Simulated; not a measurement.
# SmCl, PBE: a self-consistent calculation at fixed positions

Program: an electronic-structure code (development build), plane waves with its own PAW datasets. The cell is a known structure type with other elements put in, at an estimated volume. It was generated, and needn't be a real material.

## Input

Lengths are in Å, energies in eV and positions fractional. Keys for the starting density, mixing and convergence are left out.

```yaml
crystal:
  lattice:
    - [0.0, 2.92777, 2.92777]
    - [2.92777, 0.0, 2.92777]
    - [2.92777, 2.92777, 0.0]
  atoms:
    - { symbol: Sm, position: [0.5, 0.5, 0.5] }
    - { symbol: Cl, position: [0.0, 0.0, 0.0] }
kpoints:
  mp_grid: { grid: [5, 5, 5], shift: [0.0, 0.0, 0.0] }
magnetization:
  spin_polarized: false
scf:
  occupations: { method: fermi_dirac, width: 0.1168 }
  lower_state_search: "off"
hamiltonian:
  pseudopotentials: { kind: paw }
  xc: pbe
basis:
  ecutwfc: 420
```

## Result

- Free energy: -9322.7598 eV per cell, -4661.3799 eV per atom (its zero depends on the PAW datasets)
- Energy extrapolated to zero smearing: -9322.2907 eV per cell
- Valence electrons: 23
- k-points at the start of the run: 10
- Spin: not polarised

Electrons near each atom are the smooth valence density's integral over a sphere (radii in Å: Sm 1.40, Cl 1.28). The spheres may overlap, only waves up to 11 Å⁻¹ are summed, and the values aren't ionic charges.

| Atom | Electrons |
|---|---|
| Sm 1 | 13.78 |
| Cl 2 | 6.28 |

Long-wave Fourier components of the smooth valence density, as its integral over the cell times exp(-iG·r), in electrons:

| h k l | d, Å | Re | Im |
|---|---|---|---|
| 0 0 1 | 3.381 | -5.68 | 0.00 |
| 0 1 0 | 3.381 | -5.68 | 0.00 |
| 1 0 0 | 3.381 | -5.68 | 0.00 |
| 1 1 1 | 3.381 | -5.68 | 0.00 |
| 0 1 1 | 2.928 | 11.9 | 0.00 |
| 1 0 1 | 2.928 | 11.9 | 0.00 |
| 1 1 0 | 2.928 | 11.9 | 0.00 |
| 0 1 -1 | 2.070 | 7.07 | 0.00 |
| 1 0 -1 | 2.070 | 7.07 | 0.00 |
| 1 1 2 | 2.070 | 7.07 | 0.00 |
| 1 -1 0 | 2.070 | 7.07 | 0.00 |
| 1 2 1 | 2.070 | 7.07 | 0.00 |
| 2 1 1 | 2.070 | 7.07 | 0.00 |
| 1 1 -1 | 1.766 | -3.25 | 0.00 |

This state isn't known to be the ground state.
